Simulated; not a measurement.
# F6PtW2, PBE: a self-consistent calculation at fixed positions

Program: an electronic-structure code (development build), plane waves with its own PAW datasets. The cell is a known structure type with other elements put in, then strained and with its atoms displaced. It was generated, and needn't be a real material.

## Input

Lengths are in Å, energies in eV and positions fractional. Keys for the starting density, mixing and convergence are left out.

```yaml
crystal:
  lattice:
    - [5.058115, 0.011724, 0.014959]
    - [-2.518905, 4.438945, -0.078906]
    - [0.01205, -0.066439, 4.123159]
  atoms:
    - { symbol: F, position: [0.148778, 0.856654, 0.221883] }
    - { symbol: F, position: [0.15587, 0.321381, 0.237446] }
    - { symbol: F, position: [0.673764, 0.824266, 0.293368] }
    - { symbol: F, position: [0.833718, 0.141216, 0.76136] }
    - { symbol: F, position: [0.262384, 0.132311, 0.741749] }
    - { symbol: F, position: [0.877351, 0.719656, 0.749305] }
    - { symbol: Pt, position: [0.980457, 0.976686, 0.972475] }
    - { symbol: W, position: [0.338868, 0.671584, 0.703215] }
    - { symbol: W, position: [0.714665, 0.37202, 0.248641] }
kpoints:
  mp_grid: { grid: [4, 4, 5], shift: [0.5, 0.0, 0.5] }
magnetization:
  spin_polarized: false
scf:
  occupations: { method: fermi_dirac }
  lower_state_search: "off"
hamiltonian:
  pseudopotentials: { kind: paw }
  xc: pbe
basis:
  ecutwfc: 420
```

## Result

- Free energy: -38104.5042 eV per cell, -4233.8338 eV per atom (its zero depends on the PAW datasets)
- Energy extrapolated to zero smearing: -38104.3415 eV per cell
- Valence electrons: 88
- k-points at the start of the run: 40
- Spin: not polarised

Electrons near each atom are the smooth valence density's integral over a sphere (radii in Å: F 0.96, Pt 1.40, W 1.40). The spheres may overlap, only waves up to 11 Å⁻¹ are summed, and the values aren't ionic charges.

| Atom | Electrons |
|---|---|
| F 1 | 7.08 |
| F 2 | 6.85 |
| F 3 | 6.83 |
| F 4 | 7.10 |
| F 5 | 7.20 |
| F 6 | 7.67 |
| Pt 7 | 23.08 |
| W 8 | 12.10 |
| W 9 | 12.09 |

Long-wave Fourier components of the smooth valence density, as its integral over the cell times exp(-iG·r), in electrons:

| h k l | d, Å | Re | Im |
|---|---|---|---|
| 0 1 0 | 4.443 | 12.6 | 5.10 |
| 1 0 0 | 4.405 | 17.3 | 1.86 |
| 1 -1 0 | 4.387 | 13.7 | 0.47 |
| 0 0 1 | 4.122 | 10.4 | 2.18 |
| 0 1 -1 | 3.071 | 16.5 | -7.73 |
| 1 -1 1 | 3.036 | 5.34 | -0.51 |
| 1 0 -1 | 3.026 | 7.41 | -0.61 |
| 1 0 1 | 2.994 | 18.8 | 3.43 |
| 0 1 1 | 2.974 | 6.27 | 4.78 |
| 1 -1 -1 | 2.973 | 15.3 | -5.93 |
| 1 1 0 | 2.561 | 12.0 | -1.51 |
| 1 -2 0 | 2.551 | 12.0 | -2.76 |
| 2 -1 0 | 2.529 | 12.0 | -5.52 |
| 0 2 0 | 2.221 | -7.12 | 3.89 |

This state isn't known to be the ground state.
